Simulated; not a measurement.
# S2F2Pr2, PBE: a self-consistent calculation at fixed positions

Program: an electronic-structure code (development build), plane waves with its own PAW datasets. The cell is a known structure type with other elements put in, then strained and with its atoms displaced. It was generated, and needn't be a real material.

## Input

Lengths are in Å, energies in eV and positions fractional. Keys for the starting density, mixing and convergence are left out.

```yaml
crystal:
  lattice:
    - [3.764027, -0.012698, -0.024604]
    - [-0.012698, 3.945735, 0.019622]
    - [-0.04416, 0.035217, 6.697843]
  atoms:
    - { symbol: S, position: [0.312957, 0.294074, 0.620066] }
    - { symbol: S, position: [0.694903, 0.705506, 0.347694] }
    - { symbol: F, position: [0.719447, 0.322764, 0.013662] }
    - { symbol: F, position: [0.268846, 0.726572, 0.958328] }
    - { symbol: Pr, position: [0.198639, 0.235933, 0.273121] }
    - { symbol: Pr, position: [0.807967, 0.67904, 0.757589] }
kpoints:
  mp_grid: { grid: [5, 5, 3], shift: [0.0, 0.5, 0.5] }
magnetization:
  spin_polarized: false
scf:
  occupations: { method: fermi_dirac }
  lower_state_search: "off"
hamiltonian:
  pseudopotentials: { kind: paw }
  xc: pbe
basis:
  ecutwfc: 420
```

## Result

- Free energy: -17298.5856 eV per cell, -2883.0976 eV per atom (its zero depends on the PAW datasets)
- Energy extrapolated to zero smearing: -17298.1786 eV per cell
- Valence electrons: 52
- k-points at the start of the run: 38
- Spin: not polarised

Electrons near each atom are the smooth valence density's integral over a sphere (radii in Å: S 1.32, F 0.96, Pr 1.40). The spheres may overlap, only waves up to 11 Å⁻¹ are summed, and the values aren't ionic charges.

| Atom | Electrons |
|---|---|
| S 1 | 5.70 |
| S 2 | 5.54 |
| F 3 | 6.73 |
| F 4 | 6.74 |
| Pr 5 | 10.62 |
| Pr 6 | 10.61 |

Long-wave Fourier components of the smooth valence density, as its integral over the cell times exp(-iG·r), in electrons:

| h k l | d, Å | Re | Im |
|---|---|---|---|
| 0 0 1 | 6.697 | 5.28 | 0.55 |
| 0 1 0 | 3.946 | -8.39 | -0.17 |
| 1 0 0 | 3.764 | 0.45 | -0.12 |
| 0 1 1 | 3.415 | -12.1 | -1.25 |
| 0 1 -1 | 3.384 | 7.21 | 5.39 |
| 0 0 2 | 3.349 | -2.86 | 4.23 |
| 1 0 -1 | 3.300 | 5.06 | 1.47 |
| 1 0 1 | 3.263 | -5.97 | 1.89 |
| 1 -1 0 | 2.732 | 3.44 | -4.31 |
| 1 1 0 | 2.715 | -2.64 | -3.42 |
| 0 1 2 | 2.566 | -7.04 | -0.69 |
| 1 -1 -1 | 2.545 | -15.3 | 0.36 |
| 0 1 -2 | 2.540 | 4.72 | -0.67 |
| 1 0 -2 | 2.518 | -4.83 | -0.78 |

This state isn't known to be the ground state.
